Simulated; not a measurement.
# CuO2Ca2Cl2, a composed functional: a self-consistent calculation at fixed positions

Program: an electronic-structure code (development build), plane waves with its own PAW datasets. The cell matches entry 2002174 of the Crystallography Open Database, at 1.032 times its volume per atom.

## Input

Lengths are in Å, energies in eV and positions fractional. Keys for the starting density, mixing and convergence are left out.

```yaml
crystal:
  lattice:
    - [0.0, 3.906291, 0.0]
    - [3.906291, 0.0, 0.0]
    - [1.953146, 1.953146, -7.565534]
  atoms:
    - { symbol: Cu, position: [0.0, 0.0, 0.0] }
    - { symbol: O, position: [0.5, 0.0, 0.0] }
    - { symbol: O, position: [0.0, 0.5, 0.0] }
    - { symbol: Ca, position: [0.3957, 0.3957, 0.2086] }
    - { symbol: Ca, position: [0.6043, 0.6043, 0.7914] }
    - { symbol: Cl, position: [0.1826, 0.1826, 0.6348] }
    - { symbol: Cl, position: [0.8174, 0.8174, 0.3652] }
kpoints:
  mp_grid: { grid: [5, 5, 3], shift: [0.5, 0.5, 0.0] }
magnetization:
  spin_polarized: false
scf:
  occupations: { method: fermi_dirac, width: 0.0452 }
  lower_state_search: "off"
hamiltonian:
  pseudopotentials: { kind: paw }
  xc: { exchange: r2scan, correlation: pbesol }
basis:
  ecutwfc: 500
```

## Result

- Free energy: -13610.4277 eV per cell, -1944.3468 eV per atom (its zero depends on the PAW datasets)
- Energy extrapolated to zero smearing: -13610.4233 eV per cell
- Valence electrons: 65
- k-points at the start of the run: 24
- Spin: not polarised

Electrons near each atom are the smooth valence density's integral over a sphere (radii in Å: Cu 1.40, O 0.95, Ca 1.40, Cl 1.28). The spheres may overlap, only waves up to 11 Å⁻¹ are summed, and the values aren't ionic charges.

| Atom | Electrons |
|---|---|
| Cu 1 | 19.13 |
| O 2 | 5.74 |
| O 3 | 5.74 |
| Ca 4 | 8.41 |
| Ca 5 | 8.41 |
| Cl 6 | 6.28 |
| Cl 7 | 6.28 |

Long-wave Fourier components of the smooth valence density, as its integral over the cell times exp(-iG·r), in electrons:

| h k l | d, Å | Re | Im |
|---|---|---|---|
| 0 0 1 | 7.566 | 25.8 | 0.00 |
| 0 0 2 | 3.783 | 13.5 | 0.00 |
| 0 1 0 | 3.782 | 9.11 | 0.00 |
| 0 1 1 | 3.782 | 9.11 | 0.00 |
| 1 0 0 | 3.782 | 9.11 | 0.00 |
| 1 0 1 | 3.782 | 9.11 | 0.00 |
| 0 1 -1 | 3.088 | 11.9 | 0.00 |
| 1 0 2 | 3.088 | 11.9 | 0.00 |
| 1 0 -1 | 3.088 | 11.9 | 0.00 |
| 0 1 2 | 3.088 | 11.9 | 0.00 |
| 1 -1 0 | 2.762 | 22.0 | 0.00 |
| 1 1 1 | 2.762 | 22.0 | 0.00 |
| 1 -1 1 | 2.595 | 4.21 | 0.00 |
| 1 1 0 | 2.595 | 4.21 | 0.00 |

This state isn't known to be the ground state.
